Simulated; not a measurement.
# F5Cs2MnK, HSE06: a self-consistent calculation at fixed positions

Program: an electronic-structure code (development build), plane waves with its own PAW datasets. The cell is a crystal's, with a point defect. It was generated, and needn't be a real material.

## Input

Lengths are in Å, energies in eV and positions fractional. Keys for the starting density, mixing and convergence are left out.

```yaml
crystal:
  lattice:
    - [-0.012098, 5.986677, -0.041375]
    - [5.904535, -0.012098, 0.001565]
    - [2.945071, 3.017618, -4.344046]
  atoms:
    - { symbol: F, position: [0.233094, 0.233682, 0.544491] }
    - { symbol: F, position: [0.79531, 0.778323, 0.443357] }
    - { symbol: F, position: [0.209633, 0.762359, 0.028688] }
    - { symbol: F, position: [0.78752, 0.763098, 0.998884] }
    - { symbol: F, position: [0.810947, 0.243064, 0.977439] }
    - { symbol: Cs, position: [0.276353, 0.749671, 0.487551] }
    - { symbol: Cs, position: [0.789614, 0.254365, 0.493937] }
    - { symbol: Mn, position: [0.975806, 0.004585, 0.02126] }
    - { symbol: K, position: [0.502704, 0.471912, 0.028729] }
kpoints:
  mp_grid: { grid: [2, 2, 3], shift: [0, 0, 0] }
magnetization:
  spin_polarized: false
scf:
  occupations: { method: gaussian, width: 0.016 }
hamiltonian:
  pseudopotentials: { kind: paw }
  xc: hse06
total_charge: 1
basis:
  ecutwfc: 420
```

## Result

The hybrid ran on the mesh above. Its free energy and density were then corrected to a 4×4×4 mesh, by adding the change that a PBE run showed between the two meshes.

- Free energy: -20841.7686 eV per cell, -2315.7521 eV per atom (its zero depends on the PAW datasets)
- Valence electrons: 76
- k-points at the start of the run: 8
- Spin: not polarised

Electrons near each atom are the smooth valence density's integral over a sphere (radii in Å: F 0.96, Cs 1.40, Mn 1.40, K 1.40). The spheres may overlap, only waves up to 11 Å⁻¹ are summed, and the values aren't ionic charges.

| Atom | Electrons |
|---|---|
| F 1 | 6.74 |
| F 2 | 6.76 |
| F 3 | 6.73 |
| F 4 | 6.74 |
| F 5 | 6.82 |
| Cs 6 | 6.70 |
| Cs 7 | 6.70 |
| Mn 8 | 15.37 |
| K 9 | 8.02 |

Long-wave Fourier components of the smooth valence density, as its integral over the cell times exp(-iG·r), in electrons:

| h k l | d, Å | Re | Im |
|---|---|---|---|
| 1 0 1 | 4.954 | 10.0 | 7.88 |
| 1 0 0 | 4.890 | 13.9 | 7.74 |
| 0 1 0 | 4.877 | 8.60 | 5.02 |
| 0 1 1 | 4.875 | 11.4 | 4.70 |
| 0 0 1 | 4.324 | 14.7 | -4.01 |
| 1 -1 0 | 4.212 | 15.2 | 1.74 |
| 1 1 1 | 4.195 | 27.6 | 0.93 |
| 1 -1 1 | 3.033 | 4.87 | -2.17 |
| 1 1 2 | 3.025 | 16.3 | -2.16 |
| 1 -1 -1 | 3.002 | 6.25 | 1.86 |
| 1 1 0 | 2.997 | 16.0 | 3.00 |
| 2 0 1 | 2.993 | 16.9 | 1.02 |
| 0 2 1 | 2.952 | 15.7 | 0.23 |
| 1 0 2 | 2.611 | 2.19 | 5.55 |

This state isn't known to be the ground state.
